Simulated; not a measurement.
# Ag2Zr2, PBEsol: a self-consistent calculation at fixed positions

Program: an electronic-structure code (development build), plane waves with its own PAW datasets. The cell is disordered. It was generated, and needn't be a real material.

## Input

Lengths are in Å, energies in eV and positions fractional. Keys for the starting density, mixing and convergence are left out.

```yaml
crystal:
  lattice:
    - [4.311226, 0.711816, 0.116477]
    - [0.427614, 4.490718, 0.169551]
    - [0.090762, -0.49312, 4.199358]
  atoms:
    - { symbol: Ag, position: [0.338521, 0.434762, 0.043299] }
    - { symbol: Ag, position: [0.938134, 0.424083, 0.558638] }
    - { symbol: Zr, position: [0.762123, 0.864834, 0.065686] }
    - { symbol: Zr, position: [0.309639, 0.833121, 0.576484] }
kpoints:
  mp_grid: { grid: [4, 4, 4], shift: [0.0, 0.5, 0.0] }
magnetization:
  spin_polarized: false
scf:
  occupations: { method: cold, width: 0.2432 }
  lower_state_search: "off"
hamiltonian:
  pseudopotentials: { kind: paw }
  xc: pbesol
basis:
  ecutwfc: 420
```

## Result

- Free energy: -23300.4611 eV per cell, -5825.1153 eV per atom (its zero depends on the PAW datasets)
- Energy extrapolated to zero smearing: -23300.4553 eV per cell
- Valence electrons: 62
- k-points at the start of the run: 32
- Spin: not polarised

Electrons near each atom are the smooth valence density's integral over a sphere (radii in Å: Ag 1.40, Zr 1.40). The spheres may overlap, only waves up to 11 Å⁻¹ are summed, and the values aren't ionic charges.

| Atom | Electrons |
|---|---|
| Ag 1 | 18.33 |
| Ag 2 | 18.30 |
| Zr 3 | 10.13 |
| Zr 4 | 10.19 |

Long-wave Fourier components of the smooth valence density, as its integral over the cell times exp(-iG·r), in electrons:

| h k l | d, Å | Re | Im |
|---|---|---|---|
| 0 1 0 | 4.347 | -18.3 | 0.25 |
| 1 0 0 | 4.220 | 3.69 | -6.65 |
| 0 0 1 | 4.211 | 0.68 | 1.91 |
| 1 1 0 | 3.518 | -7.52 | 2.70 |
| 0 1 -1 | 3.165 | 0.16 | 1.25 |
| 1 0 1 | 3.058 | -14.8 | 0.34 |
| 1 0 -1 | 2.909 | -14.8 | -9.35 |
| 0 1 1 | 2.901 | 0.42 | -1.00 |
| 1 1 -1 | 2.739 | -7.20 | 26.7 |
| 1 -1 0 | 2.698 | -2.99 | 9.90 |
| 1 1 1 | 2.663 | 11.9 | 25.5 |
| 1 -1 1 | 2.366 | 26.9 | -1.57 |
| 1 -1 -1 | 2.188 | 19.7 | 15.2 |
| 1 2 0 | 2.176 | 4.41 | 0.45 |

This state isn't known to be the ground state.
